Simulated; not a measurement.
# N4Be4Ca2, r2SCAN: a self-consistent calculation at fixed positions

Program: an electronic-structure code (development build), plane waves with its own PAW datasets. The cell matches entry 1535033 of the Crystallography Open Database, at 1.000 times its volume per atom.

## Input

Lengths are in Å, energies in eV and positions fractional. Keys for the starting density, mixing and convergence are left out.

```yaml
crystal:
  lattice:
    - [-2.780265, 2.780265, 3.43925]
    - [2.780265, -2.780265, 3.43925]
    - [2.780265, 2.780265, -3.43925]
  atoms:
    - { symbol: "N", position: [0.3312, 0.8312, 0.1624] }
    - { symbol: "N", position: [0.8312, 0.6688, 0.5] }
    - { symbol: "N", position: [0.6688, 0.1688, 0.8376] }
    - { symbol: "N", position: [0.1688, 0.3312, 0.5] }
    - { symbol: Be, position: [0.8794, 0.3794, 0.2588] }
    - { symbol: Be, position: [0.3794, 0.1206, 0.5] }
    - { symbol: Be, position: [0.1206, 0.6206, 0.7412] }
    - { symbol: Be, position: [0.6206, 0.8794, 0.5] }
    - { symbol: Ca, position: [0.25, 0.25, 0.0] }
    - { symbol: Ca, position: [0.75, 0.75, 0.0] }
kpoints:
  mp_grid: { grid: [4, 4, 5], shift: [0.5, 0.5, 0.5] }
magnetization:
  spin_polarized: false
scf:
  occupations: { method: fermi_dirac }
  lower_state_search: "off"
hamiltonian:
  pseudopotentials: { kind: paw }
  xc: r2scan
basis:
  ecutwfc: 500
```

## Result

- Free energy: -5568.5461 eV per cell, -556.8546 eV per atom (its zero depends on the PAW datasets)
- Energy extrapolated to zero smearing: -5568.5461 eV per cell
- Valence electrons: 48
- k-points at the start of the run: 26
- Spin: not polarised

Electrons near each atom are the smooth valence density's integral over a sphere (radii in Å: N 1.02, Be 1.31, Ca 1.40). The spheres may overlap, only waves up to 11 Å⁻¹ are summed, and the values aren't ionic charges.

| Atom | Electrons |
|---|---|
| N 1 | 5.11 |
| N 2 | 5.11 |
| N 3 | 5.11 |
| N 4 | 5.11 |
| Be 5 | 3.94 |
| Be 6 | 3.94 |
| Be 7 | 3.94 |
| Be 8 | 3.94 |
| Ca 9 | 8.51 |
| Ca 10 | 8.51 |

Long-wave Fourier components of the smooth valence density, as its integral over the cell times exp(-iG·r), in electrons:

| h k l | d, Å | Re | Im |
|---|---|---|---|
| 0 0 1 | 3.932 | 7.69 | 0.00 |
| 1 -1 0 | 3.932 | 7.69 | 0.00 |
| 1 1 -1 | 3.439 | 6.44 | 0.00 |
| 1 -1 -1 | 2.780 | 3.64 | 0.00 |
| 1 -1 1 | 2.780 | 3.64 | 0.00 |
| 0 2 -1 | 2.589 | -13.6 | 0.00 |
| 1 1 0 | 2.589 | -13.6 | 0.00 |
| 1 1 -2 | 2.589 | -13.6 | 0.00 |
| 2 0 -1 | 2.589 | -13.6 | 0.00 |
| 0 1 1 | 2.339 | 7.52 | 0.00 |
| 1 -2 0 | 2.339 | -7.52 | 0.00 |
| 1 -2 1 | 2.339 | 7.52 | 0.00 |
| 2 -1 0 | 2.339 | 7.52 | 0.00 |
| 2 -1 -1 | 2.339 | -7.52 | 0.00 |

This state isn't known to be the ground state.
